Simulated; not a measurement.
# Rh, a composed functional: a self-consistent calculation at fixed positions

Program: an electronic-structure code (development build), plane waves with its own PAW datasets. The cell is a known structure type with other elements put in, at an estimated volume. It was generated, and needn't be a real material.

## Input

Lengths are in Å, energies in eV and positions fractional. Keys for the starting density, mixing and convergence are left out.

```yaml
crystal:
  lattice:
    - [0.0, 1.851572, 1.851572]
    - [1.851572, 0.0, 1.851572]
    - [1.851572, 1.851572, 0.0]
  atoms:
    - { symbol: Rh, position: [0.0, 0.0, 0.0] }
kpoints:
  mp_grid: { grid: [8, 8, 8], shift: [0.0, 0.0, 0.0] }
magnetization:
  spin_polarized: false
scf:
  occupations: { method: fermi_dirac }
  lower_state_search: "off"
hamiltonian:
  pseudopotentials: { kind: paw }
  xc:
    exchange: { pbe: { weight: 1.0, kappa: 0.58, mu: 0.2617 } }
    correlation: { pbe: { weight: 1.0, beta: 0.0374 } }
basis:
  ecutwfc: 420
```

## Result

- Free energy: -6438.4478 eV per cell, -6438.4478 eV per atom (its zero depends on the PAW datasets)
- Energy extrapolated to zero smearing: -6438.4224 eV per cell
- Valence electrons: 17
- k-points at the start of the run: 29
- Spin: not polarised

Electrons near each atom are the smooth valence density's integral over a sphere (radii in Å: Rh 1.40). The spheres may overlap, only waves up to 11 Å⁻¹ are summed, and the values aren't ionic charges.

| Atom | Electrons |
|---|---|
| Rh 1 | 16.71 |

Long-wave Fourier components of the smooth valence density, as its integral over the cell times exp(-iG·r), in electrons:

| h k l | d, Å | Re | Im |
|---|---|---|---|
| 0 0 1 | 2.138 | 7.34 | 0.00 |
| 0 1 0 | 2.138 | 7.34 | 0.00 |
| 1 0 0 | 2.138 | 7.34 | 0.00 |
| 1 1 1 | 2.138 | 7.34 | 0.00 |
| 0 1 1 | 1.852 | 5.87 | 0.00 |
| 1 0 1 | 1.852 | 5.87 | 0.00 |
| 1 1 0 | 1.852 | 5.87 | 0.00 |
| 0 1 -1 | 1.309 | 2.57 | 0.00 |
| 1 0 -1 | 1.309 | 2.57 | 0.00 |
| 1 1 2 | 1.309 | 2.57 | 0.00 |
| 1 2 1 | 1.309 | 2.57 | 0.00 |
| 1 -1 0 | 1.309 | 2.57 | 0.00 |
| 2 1 1 | 1.309 | 2.57 | 0.00 |
| 0 1 2 | 1.117 | 1.40 | 0.00 |

This state isn't known to be the ground state.
